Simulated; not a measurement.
# Lu2B2I2, a composed functional: a self-consistent calculation at fixed positions

Program: an electronic-structure code (development build), plane waves with its own PAW datasets. The cell is a known structure type with other elements put in, at an estimated volume. It was generated, and needn't be a real material.

## Input

Lengths are in Å, energies in eV and positions fractional. Keys for the starting density, mixing and convergence are left out.

```yaml
crystal:
  lattice:
    - [4.006352, 0.0, 0.0]
    - [0.0, 4.006352, 0.0]
    - [0.0, 0.0, 8.799016]
  atoms:
    - { symbol: Lu, position: [0.0, 0.5, 0.16] }
    - { symbol: Lu, position: [0.5, 0.0, 0.84] }
    - { symbol: B, position: [0.0, 0.0, 0.0] }
    - { symbol: B, position: [0.5, 0.5, 0.0] }
    - { symbol: I, position: [0.0, 0.5, 0.675] }
    - { symbol: I, position: [0.5, 0.0, 0.325] }
kpoints:
  mp_grid: { grid: [5, 5, 2], shift: [0.5, 0.5, 0.0] }
magnetization:
  spin_polarized: false
scf:
  occupations: { method: fermi_dirac }
  lower_state_search: "off"
hamiltonian:
  pseudopotentials: { kind: paw }
  xc: { exchange: { pbe: 0.73, rpw86: 0.27 }, correlation: lda }
basis:
  ecutwfc: 420
```

## Result

- Free energy: -45165.3307 eV per cell, -7527.5551 eV per atom (its zero depends on the PAW datasets)
- Energy extrapolated to zero smearing: -45165.2514 eV per cell
- Valence electrons: 90
- k-points at the start of the run: 12
- Spin: not polarised

Electrons near each atom are the smooth valence density's integral over a sphere (radii in Å: Lu 1.40, B 1.15, I 1.40). The spheres may overlap, only waves up to 11 Å⁻¹ are summed, and the values aren't ionic charges.

| Atom | Electrons |
|---|---|
| Lu 1 | 23.00 |
| Lu 2 | 23.00 |
| B 3 | 2.62 |
| B 4 | 2.62 |
| I 5 | 15.20 |
| I 6 | 15.20 |

Long-wave Fourier components of the smooth valence density, as its integral over the cell times exp(-iG·r), in electrons:

| h k l | d, Å | Re | Im |
|---|---|---|---|
| 0 0 1 | 8.799 | 16.5 | 0.00 |
| 0 0 2 | 4.399 | -28.2 | 0.00 |
| 0 1 1 | 3.646 | 0.00 | 11.0 |
| 0 1 -1 | 3.646 | 0.00 | -11.0 |
| 1 0 1 | 3.646 | 0.00 | -11.0 |
| 1 0 -1 | 3.646 | 0.00 | 11.0 |
| 0 1 2 | 2.962 | 0.00 | 47.2 |
| 0 1 -2 | 2.962 | 0.00 | -47.2 |
| 1 0 2 | 2.962 | 0.00 | -47.2 |
| 1 0 -2 | 2.962 | 0.00 | 47.2 |
| 0 0 3 | 2.933 | -11.5 | 0.00 |
| 1 1 0 | 2.833 | -49.8 | 0.00 |
| 1 -1 0 | 2.833 | -49.8 | 0.00 |
| 1 1 1 | 2.697 | -6.59 | 0.00 |

This state isn't known to be the ground state.
